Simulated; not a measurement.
# B6Cr2Th, PBE: a self-consistent calculation at fixed positions

Program: an electronic-structure code (development build), plane waves with its own PAW datasets. The cell is strained, with displaced atoms. It was generated, and needn't be a real material.

## Input

Lengths are in Å, energies in eV and positions fractional. Keys for the starting density, mixing and convergence are left out.

```yaml
crystal:
  lattice:
    - [-1.612593, 3.271478, 4.044868]
    - [3.223056, 0.012477, -0.010636]
    - [1.638633, 3.342008, -4.090614]
  atoms:
    - { symbol: B, position: [0.560437, 0.305993, 0.942224] }
    - { symbol: B, position: [0.064892, 0.298296, 0.445855] }
    - { symbol: B, position: [0.460648, 0.682007, 0.069795] }
    - { symbol: B, position: [0.921558, 0.719693, 0.53101] }
    - { symbol: Cr, position: [0.355313, 0.850224, 0.65079] }
    - { symbol: Cr, position: [0.662432, 0.14972, 0.353624] }
    - { symbol: Th, position: [0.99694, 0.029703, 0.019042] }
    - { symbol: B, position: [0.645169, 0.495181, 0.638577] }
    - { symbol: B, position: [0.366283, 0.499608, 0.366271] }
kpoints:
  mp_grid: { grid: [4, 6, 4], shift: [0.0, 0.5, 0.0] }
magnetization:
  spin_polarized: false
scf:
  occupations: { method: fermi_dirac }
  lower_state_search: "off"
hamiltonian:
  pseudopotentials: { kind: paw }
  xc: pbe
basis:
  ecutwfc: 420
```

## Result

- Free energy: -20929.3510 eV per cell, -2325.4834 eV per atom (its zero depends on the PAW datasets)
- Energy extrapolated to zero smearing: -20929.2829 eV per cell
- Valence electrons: 58
- k-points at the start of the run: 48
- Spin: not polarised

Electrons near each atom are the smooth valence density's integral over a sphere (radii in Å: B 1.15, Cr 1.40, Th 1.40). The spheres may overlap, only waves up to 11 Å⁻¹ are summed, and the values aren't ionic charges.

| Atom | Electrons |
|---|---|
| B 1 | 3.26 |
| B 2 | 3.35 |
| B 3 | 3.25 |
| B 4 | 3.37 |
| Cr 5 | 14.13 |
| Cr 6 | 14.40 |
| Th 7 | 8.77 |
| B 8 | 3.52 |
| B 9 | 3.49 |

Long-wave Fourier components of the smooth valence density, as the integral over the cell of the density times exp(-iG·r), in electrons:

| h k l | d, Å | Re | Im |
|---|---|---|---|
| 0 0 1 | 5.164 | -9.65 | -1.22 |
| 1 0 0 | 5.094 | -8.92 | 1.51 |
| 1 0 -1 | 4.062 | -2.90 | 1.29 |
| 1 0 1 | 3.306 | 17.7 | -1.89 |
| 1 -1 -1 | 3.003 | 9.34 | 0.92 |
| 0 1 0 | 2.989 | 10.2 | -0.77 |
| 0 1 1 | 2.906 | -13.4 | -0.85 |
| 1 -1 0 | 2.888 | -12.5 | 1.71 |
| 0 0 2 | 2.582 | 0.69 | -0.33 |
| 2 0 0 | 2.547 | -0.74 | 0.69 |
| 1 0 -2 | 2.518 | 16.8 | 0.10 |
| 2 0 -1 | 2.494 | 16.8 | -1.18 |
| 1 -1 -2 | 2.377 | 8.13 | 0.71 |
| 0 1 -1 | 2.354 | 7.41 | -0.24 |

This state isn't known to be the ground state. Spin polarisation was switched off, and a magnetic state may lie much lower.
